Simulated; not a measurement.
# MnV, a composed functional: a self-consistent calculation at fixed positions

Program: an electronic-structure code (development build), plane waves with its own PAW datasets. The cell matches entry 1522977 of the Crystallography Open Database, at 1.016 times its volume per atom.

## Input

Lengths are in Å, energies in eV and positions fractional. Keys for the starting density, mixing and convergence are left out.

```yaml
crystal:
  lattice:
    - [2.915663, 0.0, 0.0]
    - [0.0, 2.915663, 0.0]
    - [0.0, 0.0, 2.915663]
  atoms:
    - { symbol: Mn, position: [0.0, 0.0, 0.0] }
    - { symbol: V, position: [0.5, 0.5, 0.5] }
kpoints:
  mp_grid: { grid: [6, 6, 6], shift: [0.0, 0.0, 0.0] }
magnetization:
  spin_polarized: false
scf:
  occupations: { method: fermi_dirac }
  lower_state_search: "off"
hamiltonian:
  pseudopotentials: { kind: paw }
  xc:
    exchange: { pbe: { weight: 1.0, kappa: 0.887, mu: 0.2579 } }
    correlation: lda
basis:
  ecutwfc: 420
```

## Result

- Free energy: -6888.8511 eV per cell, -3444.4256 eV per atom (its zero depends on the PAW datasets)
- Energy extrapolated to zero smearing: -6888.8331 eV per cell
- Valence electrons: 28
- k-points at the start of the run: 20
- Spin: not polarised

Electrons near each atom are the smooth valence density's integral over a sphere (radii in Å: Mn 1.40, V 1.40). The spheres may overlap, only waves up to 11 Å⁻¹ are summed, and the values aren't ionic charges.

| Atom | Electrons |
|---|---|
| Mn 1 | 15.00 |
| V 2 | 12.57 |

Long-wave Fourier components of the smooth valence density, as its integral over the cell times exp(-iG·r), in electrons:

| h k l | d, Å | Re | Im |
|---|---|---|---|
| 0 0 1 | 2.916 | 2.09 | 0.00 |
| 0 1 0 | 2.916 | 2.09 | 0.00 |
| 1 0 0 | 2.916 | 2.09 | 0.00 |
| 0 1 1 | 2.062 | 13.6 | 0.00 |
| 0 1 -1 | 2.062 | 13.6 | 0.00 |
| 1 0 1 | 2.062 | 13.6 | 0.00 |
| 1 0 -1 | 2.062 | 13.6 | 0.00 |
| 1 1 0 | 2.062 | 13.6 | 0.00 |
| 1 -1 0 | 2.062 | 13.6 | 0.00 |
| 1 1 1 | 1.683 | 1.57 | 0.00 |
| 1 1 -1 | 1.683 | 1.57 | 0.00 |
| 1 -1 1 | 1.683 | 1.57 | 0.00 |
| 1 -1 -1 | 1.683 | 1.57 | 0.00 |
| 0 0 2 | 1.458 | 8.43 | 0.00 |

This state isn't known to be the ground state.
